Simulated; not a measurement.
# Sr2Si2, BLYP: a self-consistent calculation at fixed positions

Program: an electronic-structure code (development build), plane waves with its own PAW datasets. The cell is disordered. It was generated, and needn't be a real material.

## Input

Lengths are in Å, energies in eV and positions fractional. Keys for the starting density, mixing and convergence are left out.

```yaml
crystal:
  lattice:
    - [5.532188, -0.543974, -0.340485]
    - [0.421305, 5.402963, 0.240841]
    - [-0.557518, 1.274722, 3.799068]
  atoms:
    - { symbol: Sr, position: [0.152845, 0.371947, 0.494837] }
    - { symbol: Sr, position: [0.785119, 0.949188, 0.983718] }
    - { symbol: Si, position: [0.704887, 0.543724, 0.645911] }
    - { symbol: Si, position: [0.566996, 0.343344, 0.18989] }
kpoints:
  mp_grid: { grid: [4, 4, 5], shift: [0.5, 0.5, 0.0] }
magnetization:
  spin_polarized: false
scf:
  occupations: { method: fermi_dirac, width: 0.0822 }
  lower_state_search: "off"
hamiltonian:
  pseudopotentials: { kind: paw }
  xc: blyp
basis:
  ecutwfc: 420
```

## Result

- Free energy: -8392.0065 eV per cell, -2098.0016 eV per atom (its zero depends on the PAW datasets)
- Energy extrapolated to zero smearing: -8391.9787 eV per cell
- Valence electrons: 28
- k-points at the start of the run: 40
- Spin: not polarised

Electrons near each atom are the smooth valence density's integral over a sphere (radii in Å: Sr 1.40, Si 1.40). The spheres may overlap, only waves up to 11 Å⁻¹ are summed, and the values aren't ionic charges.

| Atom | Electrons |
|---|---|
| Sr 1 | 8.16 |
| Sr 2 | 8.20 |
| Si 3 | 3.49 |
| Si 4 | 3.46 |

Long-wave Fourier components of the smooth valence density, as its integral over the cell times exp(-iG·r), in electrons:

| h k l | d, Å | Re | Im |
|---|---|---|---|
| 1 0 0 | 5.417 | 2.48 | 5.16 |
| 0 1 0 | 5.083 | -2.30 | -4.47 |
| 1 1 0 | 3.822 | -4.93 | 6.00 |
| 0 0 1 | 3.695 | -0.54 | 0.14 |
| 0 1 1 | 3.656 | 7.76 | 5.08 |
| 1 -1 0 | 3.600 | 5.08 | 7.35 |
| 1 0 -1 | 3.446 | -0.85 | 7.67 |
| 1 -1 -1 | 3.331 | 1.91 | -1.03 |
| 1 1 1 | 2.798 | 4.81 | 3.73 |
| 1 0 1 | 2.768 | -2.53 | 7.74 |
| 2 0 0 | 2.708 | -5.37 | -2.76 |
| 0 1 -1 | 2.590 | 7.41 | 3.42 |
| 0 2 1 | 2.550 | 3.35 | -0.29 |
| 0 2 0 | 2.542 | 2.94 | 6.28 |

This state isn't known to be the ground state.
